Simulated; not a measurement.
# Ge2O8Cd2Li4, a composed functional: a self-consistent calculation at fixed positions

Program: an electronic-structure code (development build), plane waves with its own PAW datasets. The cell is a known structure type with other elements put in, at an estimated volume, with no exact symmetry. It was generated, and needn't be a real material.

## Input

Lengths are in Å, energies in eV and positions fractional. Keys for the starting density, mixing and convergence are left out.

```yaml
crystal:
  lattice:
    - [6.65671219, -0.04621157, 0.08767182]
    - [-0.03806833, 5.35638054, -0.00993246]
    - [0.06773493, -0.0093151, 5.05390593]
  atoms:
    - { symbol: Ge, position: [0.506437, 0.211802, 0.003386] }
    - { symbol: Ge, position: [0.017527, 0.803359, 0.528575] }
    - { symbol: O, position: [0.49603, 0.22295, 0.361726] }
    - { symbol: O, position: [0.01014, 0.79813, 0.8781] }
    - { symbol: O, position: [0.319677, 0.334612, 0.897589] }
    - { symbol: O, position: [0.222248, 0.677955, 0.392924] }
    - { symbol: O, position: [0.705177, 0.303672, 0.892001] }
    - { symbol: O, position: [0.792023, 0.669147, 0.36358] }
    - { symbol: Cd, position: [0.029677, 0.165613, 0.015273] }
    - { symbol: Cd, position: [0.521426, 0.835908, 0.510424] }
    - { symbol: Li, position: [0.259271, 0.366495, 0.519102] }
    - { symbol: Li, position: [0.217172, 0.671024, 0.03315] }
    - { symbol: Li, position: [0.714649, 0.325251, 0.485063] }
    - { symbol: Li, position: [0.77541, 0.681443, 0.052379] }
    - { symbol: O, position: [0.983365, 0.175096, 0.438475] }
    - { symbol: O, position: [0.507509, 0.837926, 0.902932] }
kpoints:
  mp_grid: { grid: [3, 4, 4], shift: [0.5, 0.0, 0.0] }
magnetization:
  spin_polarized: false
scf:
  occupations: { method: fermi_dirac, width: 0.0127 }
  lower_state_search: "off"
hamiltonian:
  pseudopotentials: { kind: paw }
  xc: { exchange: { slater: 0.32, rpw86: 0.68 }, correlation: lyp }
basis:
  ecutwfc: 420
```

## Result

- Free energy: -30348.3957 eV per cell, -1896.7747 eV per atom (its zero depends on the PAW datasets)
- Energy extrapolated to zero smearing: -30348.3957 eV per cell
- Valence electrons: 128
- k-points at the start of the run: 26
- Spin: not polarised

Electrons near each atom are the smooth valence density's integral over a sphere (radii in Å: Ge 1.40, O 0.95, Cd 1.40, Li 1.40). The spheres may overlap, only waves up to 11 Å⁻¹ are summed, and the values aren't ionic charges.

| Atom | Electrons |
|---|---|
| Ge 1 | 16.44 |
| Ge 2 | 14.52 |
| O 3 | 5.76 |
| O 4 | 5.79 |
| O 5 | 5.99 |
| O 6 | 5.85 |
| O 7 | 5.99 |
| O 8 | 5.74 |
| Cd 9 | 18.85 |
| Cd 10 | 19.00 |
| Li 11 | 3.90 |
| Li 12 | 4.16 |
| Li 13 | 4.25 |
| Li 14 | 4.65 |
| O 15 | 5.59 |
| O 16 | 5.65 |

Long-wave Fourier components of the smooth valence density, as the integral over the cell of the density times exp(-iG·r), in electrons:

| h k l | d, Å | Re | Im |
|---|---|---|---|
| 1 0 0 | 6.654 | -1.70 | -1.18 |
| 0 1 0 | 5.356 | 17.7 | -0.66 |
| 0 0 1 | 5.053 | 0.61 | -0.02 |
| 1 -1 0 | 4.201 | 2.78 | -0.90 |
| 1 1 0 | 4.144 | 0.31 | 2.35 |
| 1 0 1 | 4.077 | 5.27 | -4.75 |
| 1 0 -1 | 3.974 | 3.22 | -1.26 |
| 0 1 -1 | 3.682 | 2.66 | -40.3 |
| 0 1 1 | 3.669 | -2.54 | -35.4 |
| 2 0 0 | 3.327 | 42.4 | -10.7 |
| 1 -1 1 | 3.262 | 9.28 | -5.02 |
| 1 1 1 | 3.226 | 3.20 | 2.30 |
| 1 -1 -1 | 3.200 | 9.54 | -3.83 |
| 1 1 -1 | 3.183 | 7.32 | -0.95 |

This state isn't known to be the ground state.
